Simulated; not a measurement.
# B2Na2P4K4, PBEsol: a self-consistent calculation at fixed positions

Program: an electronic-structure code (development build), plane waves with its own PAW datasets. The cell is a known structure type with other elements put in, at an estimated volume, with no exact symmetry. It was generated, and needn't be a real material.

## Input

Lengths are in Å, energies in eV and positions fractional. Keys for the starting density, mixing and convergence are left out.

```yaml
crystal:
  lattice:
    - [0.01619274, 5.0117706, 0.0342698]
    - [6.32097178, -2.48555807, -0.00664504]
    - [-0.07348704, 2.43463833, -10.42954672]
  atoms:
    - { symbol: B, position: [0.509853, 0.989722, 0.995858] }
    - { symbol: Na, position: [0.315146, 0.456229, 0.854606] }
    - { symbol: Na, position: [0.71401, 0.542641, 0.125266] }
    - { symbol: P, position: [0.438678, 0.306997, 0.374386] }
    - { symbol: P, position: [0.546375, 0.701124, 0.628377] }
    - { symbol: K, position: [0.020606, 0.849572, 0.820764] }
    - { symbol: K, position: [0.956458, 0.134377, 0.18605] }
    - { symbol: B, position: [0.512379, 0.488721, 0.487002] }
    - { symbol: P, position: [0.330794, 0.767962, 0.079828] }
    - { symbol: P, position: [0.662554, 0.22618, 0.919584] }
    - { symbol: K, position: [0.145882, 0.762638, 0.409967] }
    - { symbol: K, position: [0.853357, 0.249586, 0.581644] }
kpoints:
  mp_grid: { grid: [4, 3, 2], shift: [0.5, 0.0, 0.0] }
magnetization:
  spin_polarized: false
scf:
  occupations: { method: fermi_dirac }
  lower_state_search: "off"
hamiltonian:
  pseudopotentials: { kind: paw }
  xc: pbesol
basis:
  ecutwfc: 420
```

## Result

- Free energy: -12284.6482 eV per cell, -1023.7207 eV per atom (its zero depends on the PAW datasets)
- Energy extrapolated to zero smearing: -12284.6481 eV per cell
- Valence electrons: 80
- k-points at the start of the run: 12
- Spin: not polarised

Electrons near each atom are the smooth valence density's integral over a sphere (radii in Å: B 1.15, Na 1.40, P 1.39, K 1.40). The spheres may overlap, only waves up to 11 Å⁻¹ are summed, and the values aren't ionic charges.

| Atom | Electrons |
|---|---|
| B 1 | 3.32 |
| Na 2 | 8.27 |
| Na 3 | 8.27 |
| P 4 | 4.85 |
| P 5 | 4.43 |
| K 6 | 7.82 |
| K 7 | 7.82 |
| B 8 | 3.03 |
| P 9 | 4.83 |
| P 10 | 4.78 |
| K 11 | 7.83 |
| K 12 | 7.83 |

Long-wave Fourier components of the smooth valence density, as its integral over the cell times exp(-iG·r), in electrons:

| h k l | d, Å | Re | Im |
|---|---|---|---|
| 0 0 1 | 10.446 | 5.55 | 0.17 |
| 0 1 0 | 6.329 | -7.31 | 0.53 |
| 0 1 -1 | 5.436 | 1.78 | 2.16 |
| 0 1 1 | 5.390 | -0.72 | -0.02 |
| 0 0 2 | 5.223 | 3.85 | 0.93 |
| 1 0 0 | 4.573 | 2.24 | 1.31 |
| 1 -1 0 | 4.547 | 2.09 | -0.84 |
| 1 0 1 | 4.542 | 0.06 | -0.09 |
| 1 -1 1 | 4.529 | -1.41 | 0.35 |
| 0 1 -2 | 4.047 | 0.98 | -0.40 |
| 0 1 2 | 4.010 | -6.23 | 0.11 |
| 1 0 -1 | 3.908 | -6.95 | 2.42 |
| 1 -1 -1 | 3.883 | 10.2 | -1.68 |
| 1 -1 2 | 3.850 | -2.80 | 0.16 |

This state isn't known to be the ground state.
